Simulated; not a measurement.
# Li6Ag4Ge6, PBE: a self-consistent calculation at fixed positions

Program: an electronic-structure code (development build), plane waves with its own PAW datasets. The cell matches entry 1509812 of the Crystallography Open Database, at 1.023 times its volume per atom.

## Input

Lengths are in Å, energies in eV and positions fractional. Keys for the starting density, mixing and convergence are left out.

```yaml
crystal:
  lattice:
    - [6.216152, 0.0, 0.0]
    - [0.0, 6.216152, 0.0]
    - [0.0, 0.0, 6.260488]
  atoms:
    - { symbol: Li, position: [0.75, 0.25, 0.25] }
    - { symbol: Li, position: [0.25, 0.75, 0.75] }
    - { symbol: Ag, position: [0.0, 0.0, 0.0] }
    - { symbol: Ag, position: [0.5, 0.0, 0.5] }
    - { symbol: Ag, position: [0.5, 0.5, 0.0] }
    - { symbol: Ag, position: [0.0, 0.5, 0.5] }
    - { symbol: Ge, position: [0.25, 0.25, 0.25] }
    - { symbol: Ge, position: [0.25, 0.25, 0.75] }
    - { symbol: Ge, position: [0.75, 0.75, 0.75] }
    - { symbol: Ge, position: [0.75, 0.75, 0.25] }
    - { symbol: Li, position: [0.0, 0.0, 0.5] }
    - { symbol: Li, position: [0.5, 0.0, 0.0] }
    - { symbol: Li, position: [0.5, 0.5, 0.5] }
    - { symbol: Li, position: [0.0, 0.5, 0.0] }
    - { symbol: Ge, position: [0.25, 0.75, 0.25] }
    - { symbol: Ge, position: [0.75, 0.25, 0.75] }
kpoints:
  mp_grid: { grid: [3, 3, 3], shift: [0.0, 0.0, 0.0] }
magnetization:
  spin_polarized: false
scf:
  occupations: { method: fermi_dirac }
  lower_state_search: "off"
hamiltonian:
  pseudopotentials: { kind: paw }
  xc: pbe
basis:
  ecutwfc: 420
```

## Result

- Free energy: -57362.9039 eV per cell, -3585.1815 eV per atom (its zero depends on the PAW datasets)
- Energy extrapolated to zero smearing: -57362.8577 eV per cell
- Valence electrons: 178
- k-points at the start of the run: 6
- Spin: not polarised

Electrons near each atom are the smooth valence density's integral over a sphere (radii in Å: Li 1.40, Ag 1.40, Ge 1.40). The spheres may overlap, only waves up to 11 Å⁻¹ are summed, and the values aren't ionic charges.

| Atom | Electrons |
|---|---|
| Li 1 | 2.82 |
| Li 2 | 2.82 |
| Ag 3 | 18.15 |
| Ag 4 | 18.15 |
| Ag 5 | 18.15 |
| Ag 6 | 18.15 |
| Ge 7 | 12.95 |
| Ge 8 | 12.95 |
| Ge 9 | 12.95 |
| Ge 10 | 12.95 |
| Li 11 | 2.80 |
| Li 12 | 2.80 |
| Li 13 | 2.80 |
| Li 14 | 2.80 |
| Ge 15 | 12.95 |
| Ge 16 | 12.95 |

Long-wave Fourier components of the smooth valence density, as its integral over the cell times exp(-iG·r), in electrons:

| h k l | d, Å | Re | Im |
|---|---|---|---|
| 0 1 1 | 4.411 | 18.5 | 0.00 |
| 0 1 -1 | 4.411 | -18.5 | 0.00 |
| 1 0 1 | 4.411 | -18.5 | 0.00 |
| 1 0 -1 | 4.411 | 18.5 | 0.00 |
| 1 1 0 | 4.396 | -18.5 | 0.00 |
| 1 -1 0 | 4.396 | 18.5 | 0.00 |
| 1 1 1 | 3.597 | 48.4 | 0.00 |
| 1 1 -1 | 3.597 | 48.4 | 0.00 |
| 1 -1 1 | 3.597 | 48.4 | 0.00 |
| 1 -1 -1 | 3.597 | 48.4 | 0.00 |
| 0 0 2 | 3.130 | -3.63 | 0.00 |
| 0 2 0 | 3.108 | -3.66 | 0.00 |
| 2 0 0 | 3.108 | -3.66 | 0.00 |
| 1 1 2 | 2.550 | 14.2 | 0.00 |

This state isn't known to be the ground state.
